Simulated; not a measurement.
# Pb2Ti2O6, r2SCAN: a self-consistent calculation at fixed positions

Program: an electronic-structure code (development build), plane waves with its own PAW datasets. The cell matches entry 2107521 of the Crystallography Open Database, at 1.012 times its volume per atom.

## Input

Lengths are in Å, energies in eV and positions fractional. Keys for the starting density, mixing and convergence are left out.

```yaml
crystal:
  lattice:
    - [3.91504014, 0.0, 0.0]
    - [0.0, 3.91504014, 0.0]
    - [0.0, 0.0, 8.33351716]
  atoms:
    - { symbol: Pb, position: [0.0, 0.0, 0.0] }
    - { symbol: Pb, position: [0.0, 0.0, 0.5] }
    - { symbol: Ti, position: [0.5, 0.5, 0.2691] }
    - { symbol: Ti, position: [0.5, 0.5, 0.7691] }
    - { symbol: O, position: [0.5, 0.5, 0.0565] }
    - { symbol: O, position: [0.5, 0.5, 0.5565] }
    - { symbol: O, position: [0.5, 0.0, 0.3075] }
    - { symbol: O, position: [0.5, 0.0, 0.8075] }
    - { symbol: O, position: [0.0, 0.5, 0.3075] }
    - { symbol: O, position: [0.0, 0.5, 0.8075] }
kpoints:
  mp_grid: { grid: [5, 5, 2], shift: [0.5, 0.5, 0.5] }
magnetization:
  spin_polarized: true
scf:
  occupations: { method: fermi_dirac, width: 0.0851 }
hamiltonian:
  pseudopotentials: { kind: paw }
  xc: r2scan
basis:
  ecutwfc: 500
```

## Result

- Free energy: -32271.7769 eV per cell, -3227.1777 eV per atom (its zero depends on the PAW datasets)
- Energy extrapolated to zero smearing: -32271.7769 eV per cell
- Valence electrons: 88
- k-points at the start of the run: 6
- Spin: collinear, with every site's spin moment under 0.01 μB

Electrons near each atom are the smooth valence density's integral over a sphere (radii in Å: Pb 1.40, Ti 1.40, O 0.95). The spheres may overlap, only waves up to 11 Å⁻¹ are summed, and the values aren't ionic charges.

| Atom | Electrons |
|---|---|
| Pb 1 | 11.81 |
| Pb 2 | 11.81 |
| Ti 3 | 11.94 |
| Ti 4 | 11.94 |
| O 5 | 5.73 |
| O 6 | 5.73 |
| O 7 | 5.74 |
| O 8 | 5.74 |
| O 9 | 5.74 |
| O 10 | 5.74 |

Long-wave Fourier components of the smooth valence density, as its integral over the cell times exp(-iG·r), in electrons:

| h k l | d, Å | Re | Im |
|---|---|---|---|
| 0 0 2 | 4.167 | -5.54 | 11.1 |
| 0 1 0 | 3.915 | -8.65 | 0.00 |
| 1 0 0 | 3.915 | -8.65 | 0.00 |
| 0 1 2 | 2.853 | 20.9 | 2.42 |
| 0 1 -2 | 2.853 | 20.9 | -2.42 |
| 1 0 2 | 2.853 | 20.9 | 2.42 |
| 1 0 -2 | 2.853 | 20.9 | -2.42 |
| 1 1 0 | 2.768 | 18.5 | 0.00 |
| 1 -1 0 | 2.768 | 18.5 | 0.00 |
| 1 1 2 | 2.306 | 16.3 | -11.8 |
| 1 1 -2 | 2.306 | 16.3 | 11.8 |
| 1 -1 2 | 2.306 | 16.3 | -11.8 |
| 1 -1 -2 | 2.306 | 16.3 | 11.8 |
| 0 0 4 | 2.083 | 20.6 | -23.9 |

This state isn't known to be the ground state.
